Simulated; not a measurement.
# MgPd3, PBE0: a self-consistent calculation at fixed positions

Program: an electronic-structure code (development build), plane waves with its own PAW datasets. The cell is a known structure type with other elements put in, then strained and with its atoms displaced. It was generated, and needn't be a real material.

## Input

Lengths are in Å, energies in eV and positions fractional. Keys for the starting density, mixing and convergence are left out.

```yaml
crystal:
  lattice:
    - [3.769524, 0.005175, -0.009345]
    - [0.005175, 3.768183, -0.00585]
    - [-0.00896, -0.005609, 3.627931]
  atoms:
    - { symbol: Mg, position: [0.982758, 0.934845, 0.018539] }
    - { symbol: Pd, position: [0.437397, 0.541409, 0.016881] }
    - { symbol: Pd, position: [0.02736, 0.491086, 0.515771] }
    - { symbol: Pd, position: [0.459063, 0.942922, 0.48263] }
kpoints:
  mp_grid: { grid: [3, 3, 3], shift: [0, 0, 0] }
magnetization:
  spin_polarized: false
scf:
  occupations: { method: fermi_dirac }
hamiltonian:
  pseudopotentials: { kind: paw }
  xc: pbe0
basis:
  ecutwfc: 420
```

## Result

The hybrid ran on the mesh above. Its free energy and density were then corrected to a 5×5×5 mesh, by adding the change that a PBE run showed between the two meshes.

- Free energy: -22847.0959 eV per cell, -5711.7740 eV per atom (its zero depends on the PAW datasets)
- Valence electrons: 64
- k-points at the start of the run: 14
- Spin: not polarised

Electrons near each atom are the smooth valence density's integral over a sphere (radii in Å: Mg 1.40, Pd 1.40). The spheres may overlap, only waves up to 11 Å⁻¹ are summed, and the values aren't ionic charges.

| Atom | Electrons |
|---|---|
| Mg 1 | 9.87 |
| Pd 2 | 18.08 |
| Pd 3 | 17.94 |
| Pd 4 | 17.99 |

Long-wave Fourier components of the smooth valence density, as its integral over the cell times exp(-iG·r), in electrons:

| h k l | d, Å | Re | Im |
|---|---|---|---|
| 1 0 0 | 3.769 | -4.48 | -10.1 |
| 0 1 0 | 3.768 | -6.76 | 10.7 |
| 0 0 1 | 3.628 | -5.58 | -2.45 |
| 1 1 0 | 2.669 | -2.78 | -0.13 |
| 1 -1 0 | 2.661 | -5.99 | 7.79 |
| 1 0 -1 | 2.620 | -2.69 | -1.22 |
| 0 1 -1 | 2.618 | -4.30 | 4.02 |
| 0 1 1 | 2.610 | -2.19 | 0.54 |
| 1 0 1 | 2.607 | -3.57 | 3.45 |
| 1 1 -1 | 2.155 | 28.3 | 9.36 |
| 1 -1 -1 | 2.147 | 28.0 | 1.79 |
| 1 -1 1 | 2.144 | 28.3 | -0.72 |
| 1 1 1 | 2.144 | 27.8 | 6.24 |
| 2 0 0 | 1.885 | 22.3 | 6.96 |

This state isn't known to be the ground state.
